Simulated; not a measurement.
# O, PBE: a self-consistent calculation at fixed positions

Program: an electronic-structure code (development build), plane waves with its own PAW datasets. The system is an isolated atom, molecule or cluster in a periodic box.

## Input

Lengths are in Å, energies in eV and positions fractional. Keys for the starting density, mixing and convergence are left out.

```yaml
crystal:
  lattice:
    - [6.989555, 0.0, 0.0]
    - [0.0, 5.598296, 0.0]
    - [0.0, 0.0, 7.670329]
  atoms:
    - { symbol: O, position: [0.240494, 0.672259, 0.467099] }
kpoints:
  mp_grid: { grid: [1, 1, 1], shift: [0.0, 0.0, 0.0] }
magnetization:
  spin_polarized: false
scf:
  occupations: { method: fermi_dirac }
  lower_state_search: "off"
hamiltonian:
  pseudopotentials: { kind: paw }
  xc: pbe
basis:
  ecutwfc: 420
```

## Result

- Free energy: -560.3304 eV per cell, -560.3304 eV per atom (its zero depends on the PAW datasets)
- Energy extrapolated to zero smearing: -560.1395 eV per cell
- Valence electrons: 6
- k-points at the start of the run: 1
- Spin: not polarised

Electrons near each atom are the smooth valence density's integral over a sphere (radii in Å: O 0.95). The spheres may overlap, only waves up to 11 Å⁻¹ are summed, and the values aren't ionic charges.

| Atom | Electrons |
|---|---|
| O 1 | 5.00 |

Long-wave Fourier components of the smooth valence density, as its integral over the cell times exp(-iG·r), in electrons:

| h k l | d, Å | Re | Im |
|---|---|---|---|
| 0 0 1 | 7.670 | -5.53 | -1.16 |
| 1 0 0 | 6.990 | 0.33 | -5.57 |
| 0 1 0 | 5.598 | -2.52 | 4.74 |
| 1 0 1 | 5.166 | -1.39 | 5.08 |
| 1 0 -1 | 5.166 | 0.77 | 5.21 |
| 0 1 1 | 4.522 | 3.25 | -3.90 |
| 0 1 -1 | 4.522 | 1.41 | -4.87 |
| 1 1 0 | 4.370 | 4.28 | 2.61 |
| 1 -1 0 | 4.370 | -4.56 | 2.09 |
| 0 0 2 | 3.835 | 4.36 | 1.92 |
| 1 1 1 | 3.797 | -3.46 | -3.25 |
| 1 1 -1 | 3.797 | -4.47 | -1.59 |
| 1 -1 1 | 3.797 | 4.63 | -1.05 |
| 1 -1 -1 | 3.797 | 3.82 | -2.82 |

This state isn't known to be the ground state.
